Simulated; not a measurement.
# MoSe2, PBEsol with spin-orbit coupling: a self-consistent calculation at fixed positions

Program: an electronic-structure code (development build), plane waves with its own PAW datasets. The cell is a known structure type with other elements put in, then strained and with its atoms displaced. It was generated, and needn't be a real material.

## Input

Lengths are in Å, energies in eV and positions fractional. Keys for the starting density, mixing and convergence are left out.

```yaml
crystal:
  lattice:
    - [3.36306, -0.009794, 0.019216]
    - [-1.690012, 2.887988, -0.004044]
    - [-1.647156, 0.978365, 6.453548]
  atoms:
    - { symbol: Mo, position: [0.991657, 0.978439, 0.003937], spin: 2, spin_axis: [-0.24468, 0.14533, 0.95865] }
    - { symbol: Se, position: [0.232258, 0.713143, 0.751446] }
    - { symbol: Se, position: [0.426646, 0.600571, 0.240463] }
kpoints:
  mp_grid: { grid: [6, 6, 3], shift: [0.0, 0.5, 0.0] }
magnetization:
  noncollinear: true
  spin_orbit: true
scf:
  occupations: { method: fermi_dirac }
hamiltonian:
  pseudopotentials: { kind: paw_fr }
  xc: pbesol
basis:
  ecutwfc: 420
```

## Result

- Free energy: -15749.2859 eV per cell, -5249.7620 eV per atom (its zero depends on the PAW datasets)
- Energy extrapolated to zero smearing: -15749.2850 eV per cell
- Valence electrons: 46
- k-points at the start of the run: 108
- Spin: spinor wavefunctions, with every site's spin moment under 0.01 μB

Electrons near each atom are the smooth valence density's integral over a sphere (radii in Å: Mo 1.40, Se 1.40). The spheres may overlap, only waves up to 11 Å⁻¹ are summed, and the values aren't ionic charges.

| Atom | Electrons |
|---|---|
| Mo 1 | 12.92 |
| Se 2 | 15.16 |
| Se 3 | 15.29 |

Long-wave Fourier components of the smooth valence density, as its integral over the cell times exp(-iG·r), in electrons:

| h k l | d, Å | Re | Im |
|---|---|---|---|
| 0 0 1 | 6.461 | 13.1 | -0.28 |
| 0 0 2 | 3.231 | -14.3 | -1.55 |
| 1 -1 -1 | 2.877 | -0.56 | 15.5 |
| 1 0 0 | 2.871 | -0.95 | -14.8 |
| 0 1 0 | 2.850 | -3.67 | 17.4 |
| 1 -1 0 | 2.795 | 1.59 | 9.86 |
| 1 0 -1 | 2.767 | 0.83 | -10.2 |
| 0 1 1 | 2.766 | 2.54 | 7.17 |
| 1 0 1 | 2.500 | 10.9 | 9.43 |
| 1 -1 -2 | 2.487 | 10.2 | -9.02 |
| 0 1 -1 | 2.473 | 9.11 | -4.07 |
| 1 -1 1 | 2.337 | 12.6 | -13.2 |
| 0 1 2 | 2.318 | 15.2 | -12.7 |
| 1 0 -2 | 2.308 | 12.6 | 12.4 |

This state isn't known to be the ground state.
